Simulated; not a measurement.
# Li2As2S4, r2SCAN: a self-consistent calculation at fixed positions

Program: an electronic-structure code (development build), plane waves with its own PAW datasets. The cell is a known structure type with other elements put in, at an estimated volume, with no exact symmetry. It was generated, and needn't be a real material.

## Input

Lengths are in Å, energies in eV and positions fractional. Keys for the starting density, mixing and convergence are left out.

```yaml
crystal:
  lattice:
    - [5.17120563, 0.06279909, -0.12606962]
    - [-0.07442503, 5.33154149, -0.04769988]
    - [-0.20498988, -0.30706592, 5.43395686]
  atoms:
    - { symbol: Li, position: [0.274715, 0.748086, 0.127783] }
    - { symbol: Li, position: [0.686828, 0.288127, 0.979966] }
    - { symbol: As, position: [0.189531, 0.266903, 0.477104] }
    - { symbol: As, position: [0.816915, 0.810571, 0.546616] }
    - { symbol: S, position: [0.27524, 0.7016, 0.521308] }
    - { symbol: S, position: [0.763945, 0.275559, 0.5429] }
    - { symbol: S, position: [0.285066, 0.251757, 0.989467] }
    - { symbol: S, position: [0.749122, 0.746482, 0.973453] }
kpoints:
  mp_grid: { grid: [4, 4, 4], shift: [0.0, 0.5, 0.0] }
magnetization:
  spin_polarized: false
scf:
  occupations: { method: fermi_dirac, width: 0.0296 }
  lower_state_search: "off"
hamiltonian:
  pseudopotentials: { kind: paw }
  xc: r2scan
basis:
  ecutwfc: 500
```

## Result

- Free energy: -13765.7595 eV per cell, -1720.7199 eV per atom (its zero depends on the PAW datasets)
- Energy extrapolated to zero smearing: -13765.7594 eV per cell
- Valence electrons: 60
- k-points at the start of the run: 32
- Spin: not polarised

Electrons near each atom are the smooth valence density's integral over a sphere (radii in Å: Li 1.40, As 1.40, S 1.32). The spheres may overlap, only waves up to 11 Å⁻¹ are summed, and the values aren't ionic charges.

| Atom | Electrons |
|---|---|
| Li 1 | 2.83 |
| Li 2 | 3.06 |
| As 3 | 13.89 |
| As 4 | 13.78 |
| S 5 | 5.35 |
| S 6 | 5.35 |
| S 7 | 5.26 |
| S 8 | 5.25 |

Long-wave Fourier components of the smooth valence density, as the integral over the cell of the density times exp(-iG·r), in electrons:

| h k l | d, Å | Re | Im |
|---|---|---|---|
| 0 0 1 | 5.424 | -20.4 | 3.40 |
| 0 1 0 | 5.321 | 0.51 | -0.95 |
| 1 0 0 | 5.163 | 7.19 | -0.28 |
| 0 1 -1 | 3.928 | 0.92 | -0.57 |
| 1 0 -1 | 3.863 | -3.13 | 0.25 |
| 1 -1 0 | 3.716 | 17.8 | 4.36 |
| 1 1 0 | 3.695 | -14.6 | 5.43 |
| 0 1 1 | 3.681 | -4.57 | 1.40 |
| 1 0 1 | 3.628 | -16.8 | 1.85 |
| 1 1 -1 | 3.190 | 11.2 | -1.98 |
| 1 -1 1 | 3.066 | -9.75 | -4.46 |
| 1 -1 -1 | 3.065 | -11.9 | -9.18 |
| 1 1 1 | 2.933 | 6.75 | -4.52 |
| 0 0 2 | 2.712 | 26.3 | -4.22 |

This state isn't known to be the ground state.
